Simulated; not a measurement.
# CuFeSb, a composed functional: a self-consistent calculation at fixed positions

Program: an electronic-structure code (development build), plane waves with its own PAW datasets. The cell is a known structure type with other elements put in, at an estimated volume. It was generated, and needn't be a real material.

## Input

Lengths are in Å, energies in eV and positions fractional. Keys for the starting density, mixing and convergence are left out.

```yaml
crystal:
  lattice:
    - [0.0, 2.777594, 2.777594]
    - [2.777594, 0.0, 2.777594]
    - [2.777594, 2.777594, 0.0]
  atoms:
    - { symbol: Cu, position: [0.75, 0.75, 0.75], spin: 1.0 }
    - { symbol: Fe, position: [0.25, 0.25, 0.25], spin: -4.0 }
    - { symbol: Sb, position: [0.0, 0.0, 0.0], spin: 0.0 }
kpoints:
  mp_grid: { grid: [6, 6, 6], shift: [0, 0, 0] }
magnetization:
  spin_polarized: true
scf:
  occupations: { method: fermi_dirac }
hamiltonian:
  pseudopotentials: { kind: paw }
  xc:
    exchange: pbe
    correlation: pbe
    exx: { coeff: 0.345, omega: 0.216 }
basis:
  ecutwfc: 420
```

## Result

- Free energy: -17590.8620 eV per cell, -5863.6207 eV per atom (its zero depends on the PAW datasets)
- Energy extrapolated to zero smearing: -17590.8495 eV per cell
- Valence electrons: 50
- k-points at the start of the run: 16
- Spin: collinear
- Total spin moment of the cell: about -2.8 μB

Electrons near each atom are the smooth valence density's integral over a sphere (radii in Å: Cu 1.40, Fe 1.40, Sb 1.40). The spheres may overlap, only waves up to 11 Å⁻¹ are summed, and the values aren't ionic charges. The spin moments are the program's own, from other spheres that don't overlap.

| Atom | Electrons | Spin moment, μB |
|---|---|---|
| Cu 1 | 19.20 | -0.04 |
| Fe 2 | 16.03 | -2.67 |
| Sb 3 | 13.88 | 0.03 |

Long-wave Fourier components of the smooth valence density, as the integral over the cell of the density times exp(-iG·r), in electrons:

| h k l | d, Å | Re | Im |
|---|---|---|---|
| 0 0 1 | 3.207 | 9.37 | 3.17 |
| 0 1 0 | 3.207 | 9.37 | 3.17 |
| 1 0 0 | 3.207 | 9.32 | 3.16 |
| 1 1 1 | 3.207 | 9.37 | -3.17 |
| 0 1 1 | 2.778 | -16.7 | -0.03 |
| 1 0 1 | 2.778 | -16.7 | 0.03 |
| 1 1 0 | 2.778 | -16.7 | 0.03 |
| 1 2 1 | 1.964 | 25.3 | 0.00 |
| 2 1 1 | 1.964 | 25.3 | 0.01 |
| 0 1 -1 | 1.964 | 25.3 | 0.00 |
| 1 0 -1 | 1.964 | 25.3 | 0.01 |
| 1 1 2 | 1.964 | 25.3 | 0.00 |
| 1 -1 0 | 1.964 | 25.3 | 0.01 |
| 0 1 2 | 1.675 | 4.58 | -2.75 |

This state isn't known to be the ground state.
